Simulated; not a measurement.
# B4Ru2, a composed functional: a self-consistent calculation at fixed positions

Program: an electronic-structure code (development build), plane waves with its own PAW datasets. The cell matches entry 1510818 of the Crystallography Open Database, at 0.991 times its volume per atom.

## Input

Lengths are in Å, energies in eV and positions fractional. Keys for the starting density, mixing and convergence are left out.

```yaml
crystal:
  lattice:
    - [4.63135367, 0.0, 0.0]
    - [0.0, 2.85658305, 0.0]
    - [0.0, 0.0, 4.03311638]
  atoms:
    - { symbol: B, position: [0.059, 0.25, 0.639] }
    - { symbol: B, position: [0.441, 0.25, 0.639] }
    - { symbol: B, position: [0.559, 0.75, 0.361] }
    - { symbol: B, position: [0.941, 0.75, 0.361] }
    - { symbol: Ru, position: [0.25, 0.25, 0.1508] }
    - { symbol: Ru, position: [0.75, 0.75, 0.8492] }
kpoints:
  mp_grid: { grid: [4, 6, 5], shift: [0.5, 0.0, 0.5] }
magnetization:
  spin_polarized: false
scf:
  occupations: { method: fermi_dirac }
  lower_state_search: "off"
hamiltonian:
  pseudopotentials: { kind: paw }
  xc: { exchange: b88, correlation: pbe }
basis:
  ecutwfc: 420
```

## Result

- Free energy: -12417.9884 eV per cell, -2069.6647 eV per atom (its zero depends on the PAW datasets)
- Energy extrapolated to zero smearing: -12417.9623 eV per cell
- Valence electrons: 44
- k-points at the start of the run: 24
- Spin: not polarised

Electrons near each atom are the smooth valence density's integral over a sphere (radii in Å: B 1.15, Ru 1.40). The spheres may overlap, only waves up to 11 Å⁻¹ are summed, and the values aren't ionic charges.

| Atom | Electrons |
|---|---|
| B 1 | 3.35 |
| B 2 | 3.35 |
| B 3 | 3.35 |
| B 4 | 3.35 |
| Ru 5 | 15.79 |
| Ru 6 | 15.79 |

Long-wave Fourier components of the smooth valence density, as its integral over the cell times exp(-iG·r), in electrons:

| h k l | d, Å | Re | Im |
|---|---|---|---|
| 0 0 1 | 4.033 | 8.90 | 0.00 |
| 1 0 1 | 3.042 | -14.3 | 0.00 |
| 1 0 -1 | 3.042 | 14.3 | 0.00 |
| 1 1 0 | 2.431 | -16.7 | 0.00 |
| 1 -1 0 | 2.431 | 16.7 | 0.00 |
| 0 1 1 | 2.331 | -9.27 | 0.00 |
| 0 1 -1 | 2.331 | 9.27 | 0.00 |
| 2 0 0 | 2.316 | -12.0 | 0.00 |
| 1 1 1 | 2.082 | -6.52 | 0.00 |
| 1 1 -1 | 2.082 | -6.52 | 0.00 |
| 1 -1 1 | 2.082 | 6.52 | 0.00 |
| 1 -1 -1 | 2.082 | 6.52 | 0.00 |
| 0 0 2 | 2.017 | -4.31 | 0.00 |
| 2 0 1 | 2.008 | -7.66 | 0.00 |

This state isn't known to be the ground state.
